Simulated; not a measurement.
# Sb4Ni2Nd2, r2SCAN: a self-consistent calculation at fixed positions

Program: an electronic-structure code (development build), plane waves with its own PAW datasets. The cell is a known structure type with other elements put in, then strained and with its atoms displaced. It was generated, and needn't be a real material.

## Input

Lengths are in Å, energies in eV and positions fractional. Keys for the starting density, mixing and convergence are left out.

```yaml
crystal:
  lattice:
    - [4.374199, 0.03501, -0.009298]
    - [0.03501, 4.3352, 0.001085]
    - [-0.020321, 0.002371, 9.490448]
  atoms:
    - { symbol: Sb, position: [0.7807, 0.240566, 0.491916] }
    - { symbol: Sb, position: [0.2432, 0.758364, 0.506699] }
    - { symbol: Ni, position: [0.793044, 0.273502, 0.993665] }
    - { symbol: Ni, position: [0.241796, 0.730298, 0.001484] }
    - { symbol: Nd, position: [0.27755, 0.294836, 0.239029] }
    - { symbol: Nd, position: [0.71693, 0.728612, 0.73086] }
    - { symbol: Sb, position: [0.259989, 0.224678, 0.62904] }
    - { symbol: Sb, position: [0.760512, 0.75374, 0.335837] }
kpoints:
  mp_grid: { grid: [4, 4, 2], shift: [0.5, 0.5, 0.0] }
magnetization:
  spin_polarized: false
scf:
  occupations: { method: fermi_dirac }
  lower_state_search: standard
hamiltonian:
  pseudopotentials: { kind: paw }
  xc: r2scan
basis:
  ecutwfc: 500
```

## Result

- Free energy: -52361.3784 eV per cell, -6545.1723 eV per atom (its zero depends on the PAW datasets)
- Energy extrapolated to zero smearing: -52361.0216 eV per cell
- Valence electrons: 124
- k-points at the start of the run: 16
- Spin: not polarised

Electrons near each atom are the smooth valence density's integral over a sphere (radii in Å: Sb 1.40, Ni 1.38, Nd 1.40). The spheres may overlap, only waves up to 11 Å⁻¹ are summed, and the values aren't ionic charges.

| Atom | Electrons |
|---|---|
| Sb 1 | 13.81 |
| Sb 2 | 13.89 |
| Ni 3 | 17.09 |
| Ni 4 | 17.11 |
| Nd 5 | 11.62 |
| Nd 6 | 11.67 |
| Sb 7 | 13.85 |
| Sb 8 | 13.51 |

Long-wave Fourier components of the smooth valence density, as its integral over the cell times exp(-iG·r), in electrons:

| h k l | d, Å | Re | Im |
|---|---|---|---|
| 0 0 1 | 9.490 | -10.7 | -1.53 |
| 0 0 2 | 4.745 | 29.8 | -4.00 |
| 1 0 0 | 4.374 | 4.09 | -0.78 |
| 0 1 0 | 4.335 | -4.82 | 0.55 |
| 1 0 -1 | 3.979 | 2.34 | 1.23 |
| 1 0 1 | 3.966 | 2.84 | -1.46 |
| 0 1 1 | 3.944 | -6.82 | 2.41 |
| 0 1 -1 | 3.942 | -6.47 | -2.04 |
| 1 0 -2 | 3.223 | 28.8 | -6.56 |
| 1 0 2 | 3.209 | -10.7 | -2.33 |
| 0 1 2 | 3.201 | -13.5 | -4.82 |
| 0 1 -2 | 3.200 | 13.3 | -2.94 |
| 0 0 3 | 3.163 | 27.0 | 7.08 |
| 1 1 0 | 3.104 | 13.7 | -3.87 |

This state isn't known to be the ground state.
